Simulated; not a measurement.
# Cs2Ni2Cl5, PBE: a self-consistent calculation at fixed positions

Program: an electronic-structure code (development build), plane waves with its own PAW datasets. The cell is a crystal's, with a point defect. It was generated, and needn't be a real material.

## Input

Lengths are in Å, energies in eV and positions fractional. Keys for the starting density, mixing and convergence are left out.

```yaml
crystal:
  lattice:
    - [3.585179, 6.096603, -0.061883]
    - [-3.471849, 6.031172, 0.003703]
    - [-0.054438, -0.027881, 5.787467]
  atoms:
    - { symbol: Cs, position: [0.28772, 0.374122, 0.744227] }
    - { symbol: Cs, position: [0.685195, 0.649936, 0.24469] }
    - { symbol: Ni, position: [0.981752, 0.016454, 0.968795] }
    - { symbol: Ni, position: [0.016211, 0.974731, 0.52836] }
    - { symbol: Cl, position: [0.136143, 0.160384, 0.237506] }
    - { symbol: Cl, position: [0.882711, 0.257045, 0.741744] }
    - { symbol: Cl, position: [0.842093, 0.874395, 0.771557] }
    - { symbol: Cl, position: [0.1701, 0.712881, 0.239361] }
    - { symbol: Cl, position: [0.326757, 0.826166, 0.695334] }
kpoints:
  mp_grid: { grid: [3, 3, 3], shift: [0.5, 0.5, 0.0] }
magnetization:
  spin_polarized: false
scf:
  occupations: { method: fermi_dirac }
  lower_state_search: "off"
hamiltonian:
  pseudopotentials: { kind: paw }
  xc: pbe
basis:
  ecutwfc: 420
```

## Result

- Free energy: -28426.5328 eV per cell, -3158.5036 eV per atom (its zero depends on the PAW datasets)
- Energy extrapolated to zero smearing: -28426.4227 eV per cell
- Valence electrons: 89
- k-points at the start of the run: 14
- Spin: not polarised

Electrons near each atom are the smooth valence density's integral over a sphere (radii in Å: Cs 1.40, Ni 1.38, Cl 1.28). The spheres may overlap, only waves up to 11 Å⁻¹ are summed, and the values aren't ionic charges.

| Atom | Electrons |
|---|---|
| Cs 1 | 6.71 |
| Cs 2 | 6.69 |
| Ni 3 | 18.25 |
| Ni 4 | 18.06 |
| Cl 5 | 6.25 |
| Cl 6 | 6.59 |
| Cl 7 | 6.44 |
| Cl 8 | 6.27 |
| Cl 9 | 6.35 |

Long-wave Fourier components of the smooth valence density, as its integral over the cell times exp(-iG·r), in electrons:

| h k l | d, Å | Re | Im |
|---|---|---|---|
| 1 0 0 | 6.148 | 40.6 | -6.35 |
| 1 1 0 | 6.063 | 35.0 | -4.39 |
| 0 1 0 | 6.050 | 32.8 | 5.95 |
| 0 0 1 | 5.787 | -0.70 | 11.6 |
| 1 0 -1 | 4.258 | 3.39 | 0.02 |
| 1 1 -1 | 4.206 | 6.06 | -7.15 |
| 0 1 1 | 4.205 | 5.20 | 4.56 |
| 1 0 1 | 4.170 | -0.79 | 9.75 |
| 1 1 1 | 4.167 | -8.30 | 9.34 |
| 0 1 -1 | 4.158 | -5.26 | -13.5 |
| 2 1 0 | 3.535 | 32.6 | -0.72 |
| 1 -1 0 | 3.528 | 32.3 | 4.13 |
| 1 2 0 | 3.479 | 25.8 | 2.81 |
| 2 0 0 | 3.074 | 16.2 | 2.88 |

This state isn't known to be the ground state.
